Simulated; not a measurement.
# EuOs3SbPd3Si, a composed functional: a self-consistent calculation at fixed positions

Program: an electronic-structure code (development build), plane waves with its own PAW datasets. The cell is a stack of two films. It was generated, and needn't be a real material.

## Input

Lengths are in Å, energies in eV and positions fractional. Keys for the starting density, mixing and convergence are left out.

```yaml
crystal:
  lattice:
    - [4.195058, 0.014032, -0.010206]
    - [0.014032, 4.220196, -0.006127]
    - [-0.02183, -0.013105, 8.918227]
  atoms:
    - { symbol: Eu, position: [0.686225, 0.10742, 0.092037] }
    - { symbol: Os, position: [0.192406, 0.620272, 0.123963] }
    - { symbol: Os, position: [0.656654, 0.56454, 0.337698] }
    - { symbol: Os, position: [0.207792, 0.080567, 0.326257] }
    - { symbol: Sb, position: [0.397409, 0.185754, 0.565597] }
    - { symbol: Pd, position: [0.956693, 0.171018, 0.834939] }
    - { symbol: Pd, position: [0.849767, 0.726449, 0.599021] }
    - { symbol: Pd, position: [0.388128, 0.706669, 0.801362] }
    - { symbol: Si, position: [0.846486, 0.674747, 0.814633] }
kpoints:
  mp_grid: { grid: [4, 4, 2], shift: [0.5, 0.0, 0.0] }
magnetization:
  spin_polarized: false
scf:
  occupations: { method: fermi_dirac, width: 0.0362 }
hamiltonian:
  pseudopotentials: { kind: paw }
  xc: { exchange: r2scan, correlation: pbesol }
basis:
  ecutwfc: 500
```

## Result

- Free energy: -71140.4581 eV per cell, -7904.4953 eV per atom (its zero depends on the PAW datasets)
- Energy extrapolated to zero smearing: -71140.4399 eV per cell
- Valence electrons: 138
- k-points at the start of the run: 16
- Spin: not polarised

Electrons near each atom are the smooth valence density's integral over a sphere (radii in Å: Eu 1.40, Os 1.40, Sb 1.40, Pd 1.40, Si 1.40). The spheres may overlap, only waves up to 11 Å⁻¹ are summed, and the values aren't ionic charges.

| Atom | Electrons |
|---|---|
| Eu 1 | 14.94 |
| Os 2 | 14.74 |
| Os 3 | 14.72 |
| Os 4 | 14.97 |
| Sb 5 | 13.35 |
| Pd 6 | 17.81 |
| Pd 7 | 17.82 |
| Pd 8 | 17.91 |
| Si 9 | 6.26 |

Long-wave Fourier components of the smooth valence density, as its integral over the cell times exp(-iG·r), in electrons:

| h k l | d, Å | Re | Im |
|---|---|---|---|
| 0 0 1 | 8.918 | -2.09 | 4.47 |
| 0 0 2 | 4.459 | -15.2 | -1.84 |
| 0 1 0 | 4.220 | 4.74 | 6.35 |
| 1 0 0 | 4.195 | -0.55 | -0.09 |
| 0 1 -1 | 3.819 | 9.59 | -6.40 |
| 0 1 1 | 3.810 | -5.00 | -1.12 |
| 1 0 -1 | 3.803 | 9.18 | -7.96 |
| 1 0 1 | 3.789 | 2.58 | 4.11 |
| 0 1 -2 | 3.070 | -3.61 | -8.80 |
| 1 0 -2 | 3.063 | -8.15 | 7.14 |
| 0 1 2 | 3.061 | 12.1 | -7.58 |
| 1 0 2 | 3.048 | 4.35 | 9.58 |
| 1 1 0 | 2.985 | 4.18 | -5.29 |
| 0 0 3 | 2.973 | -11.7 | -2.61 |

This state isn't known to be the ground state.
